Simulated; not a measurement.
# LaCsNb2O7, a composed functional: a self-consistent calculation at fixed positions

Program: an electronic-structure code (development build), plane waves with its own PAW datasets. The cell is strained, with displaced atoms. It was generated, and needn't be a real material.

## Input

Lengths are in Å, energies in eV and positions fractional. Keys for the starting density, mixing and convergence are left out.

```yaml
crystal:
  lattice:
    - [4.042034, -0.027551, -0.046545]
    - [-0.027551, 4.052331, 0.008647]
    - [-0.132917, 0.024693, 11.527263]
  atoms:
    - { symbol: La, position: [0.989049, 0.005337, 0.998945] }
    - { symbol: Cs, position: [0.990184, 0.993, 0.504421] }
    - { symbol: Nb, position: [0.497066, 0.491448, 0.201787] }
    - { symbol: Nb, position: [0.482008, 0.541387, 0.792591] }
    - { symbol: O, position: [0.012066, 0.511923, 0.160196] }
    - { symbol: O, position: [0.519105, 0.992433, 0.171195] }
    - { symbol: O, position: [0.992791, 0.486561, 0.84398] }
    - { symbol: O, position: [0.533086, 0.976613, 0.841196] }
    - { symbol: O, position: [0.513031, 0.481297, 0.355881] }
    - { symbol: O, position: [0.508176, 0.465408, 0.642248] }
    - { symbol: O, position: [0.489939, 0.508686, 0.997765] }
kpoints:
  mp_grid: { grid: [5, 5, 2], shift: [0.5, 0.0, 0.0] }
magnetization:
  spin_polarized: false
scf:
  occupations: { method: fermi_dirac }
  lower_state_search: "off"
hamiltonian:
  pseudopotentials: { kind: paw }
  xc: { exchange: pbe, correlation: pbe }
basis:
  ecutwfc: 420
```

## Result

- Free energy: -25010.4107 eV per cell, -2273.6737 eV per atom (its zero depends on the PAW datasets)
- Energy extrapolated to zero smearing: -25010.4107 eV per cell
- Valence electrons: 88
- k-points at the start of the run: 26
- Spin: not polarised

Electrons near each atom are the smooth valence density's integral over a sphere (radii in Å: La 1.40, Cs 1.40, Nb 1.40, O 0.95). The spheres may overlap, only waves up to 11 Å⁻¹ are summed, and the values aren't ionic charges.

| Atom | Electrons |
|---|---|
| La 1 | 8.04 |
| Cs 2 | 6.69 |
| Nb 3 | 11.92 |
| Nb 4 | 12.05 |
| O 5 | 5.70 |
| O 6 | 5.70 |
| O 7 | 5.68 |
| O 8 | 5.74 |
| O 9 | 5.70 |
| O 10 | 5.72 |
| O 11 | 5.61 |

Long-wave Fourier components of the smooth valence density, as the integral over the cell of the density times exp(-iG·r), in electrons:

| h k l | d, Å | Re | Im |
|---|---|---|---|
| 0 0 1 | 11.525 | 19.8 | 0.10 |
| 0 0 2 | 5.762 | -9.92 | -0.18 |
| 0 1 0 | 4.052 | -21.8 | 1.25 |
| 1 0 0 | 4.041 | -22.0 | 1.50 |
| 0 0 3 | 3.842 | -17.0 | 1.82 |
| 1 0 -1 | 3.841 | -1.74 | -0.45 |
| 0 1 1 | 3.828 | -4.46 | 2.06 |
| 0 1 -1 | 3.818 | -0.85 | 1.75 |
| 1 0 1 | 3.786 | -1.76 | 0.13 |
| 1 0 -2 | 3.345 | 19.4 | 0.21 |
| 0 1 2 | 3.321 | 15.5 | -0.65 |
| 0 1 -2 | 3.308 | 18.3 | -1.48 |
| 1 0 2 | 3.273 | 17.5 | 0.26 |
| 0 0 4 | 2.881 | -2.26 | 1.21 |

This state isn't known to be the ground state.
